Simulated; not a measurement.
# N2C2S2K4, r2SCAN: a self-consistent calculation at fixed positions

Program: an electronic-structure code (development build), plane waves with its own PAW datasets. The system is an isolated atom, molecule or cluster in a periodic box.

## Input

Lengths are in Å, energies in eV and positions fractional. Keys for the starting density, mixing and convergence are left out.

```yaml
crystal:
  lattice:
    - [13.104553, 0.0, 0.0]
    - [0.0, 14.801657, 0.0]
    - [0.0, 0.0, 19.679103]
  atoms:
    - { symbol: "N", position: [0.556622715, 0.465058391, 0.512932862] }
    - { symbol: C, position: [0.592479843, 0.401549758, 0.514173231] }
    - { symbol: S, position: [0.655295988, 0.305181505, 0.523391393] }
    - { symbol: K, position: [0.404805949, 0.448952268, 0.411462266] }
    - { symbol: K, position: [0.3756436, 0.4452565, 0.591669811] }
    - { symbol: K, position: [0.344704012, 0.433446622, 0.770457418] }
    - { symbol: K, position: [0.457607383, 0.447253039, 0.229542582] }
    - { symbol: S, position: [0.359348001, 0.610723686, 0.501211766] }
    - { symbol: C, position: [0.471985081, 0.662556969, 0.505892905] }
    - { symbol: "N", position: [0.547573696, 0.694818495, 0.513578173] }
kpoints:
  mp_grid: { grid: [1, 1, 1], shift: [0.0, 0.0, 0.0] }
magnetization:
  spin_polarized: false
scf:
  occupations: { method: fermi_dirac }
  lower_state_search: "off"
hamiltonian:
  pseudopotentials: { kind: paw }
  xc: r2scan
total_charge: 1
basis:
  ecutwfc: 500
```

## Result

- Free energy: -9248.5348 eV per cell, -924.8535 eV per atom (its zero depends on the PAW datasets)
- Energy extrapolated to zero smearing: -9248.4257 eV per cell
- Valence electrons: 65
- k-points at the start of the run: 1
- Spin: not polarised

Electrons near each atom are the smooth valence density's integral over a sphere (radii in Å: N 1.02, C 1.06, S 1.32, K 1.40). The spheres may overlap, only waves up to 11 Å⁻¹ are summed, and the values aren't ionic charges.

| Atom | Electrons |
|---|---|
| N 1 | 5.66 |
| C 2 | 5.35 |
| S 3 | 5.60 |
| K 4 | 7.82 |
| K 5 | 7.82 |
| K 6 | 7.77 |
| K 7 | 7.77 |
| S 8 | 5.66 |
| C 9 | 5.07 |
| N 10 | 5.41 |

Long-wave Fourier components of the smooth valence density, as its integral over the cell times exp(-iG·r), in electrons:

| h k l | d, Å | Re | Im |
|---|---|---|---|
| 0 0 1 | 19.679 | -42.7 | 2.45 |
| 0 1 0 | 14.802 | -49.5 | -8.39 |
| 1 0 0 | 13.105 | -49.0 | -14.1 |
| 0 1 1 | 11.829 | 30.9 | -0.37 |
| 0 1 -1 | 11.829 | 28.2 | 1.77 |
| 1 0 1 | 10.907 | 36.6 | 4.41 |
| 1 0 -1 | 10.907 | 28.6 | 0.68 |
| 0 0 2 | 9.840 | 20.3 | -4.56 |
| 1 1 0 | 9.812 | 39.1 | 20.0 |
| 1 -1 0 | 9.812 | 36.0 | 11.6 |
| 1 1 1 | 8.781 | -31.8 | -8.04 |
| 1 1 -1 | 8.781 | -25.0 | 0.01 |
| 1 -1 1 | 8.781 | -21.7 | -7.56 |
| 1 -1 -1 | 8.781 | -12.6 | -5.57 |

This state isn't known to be the ground state.
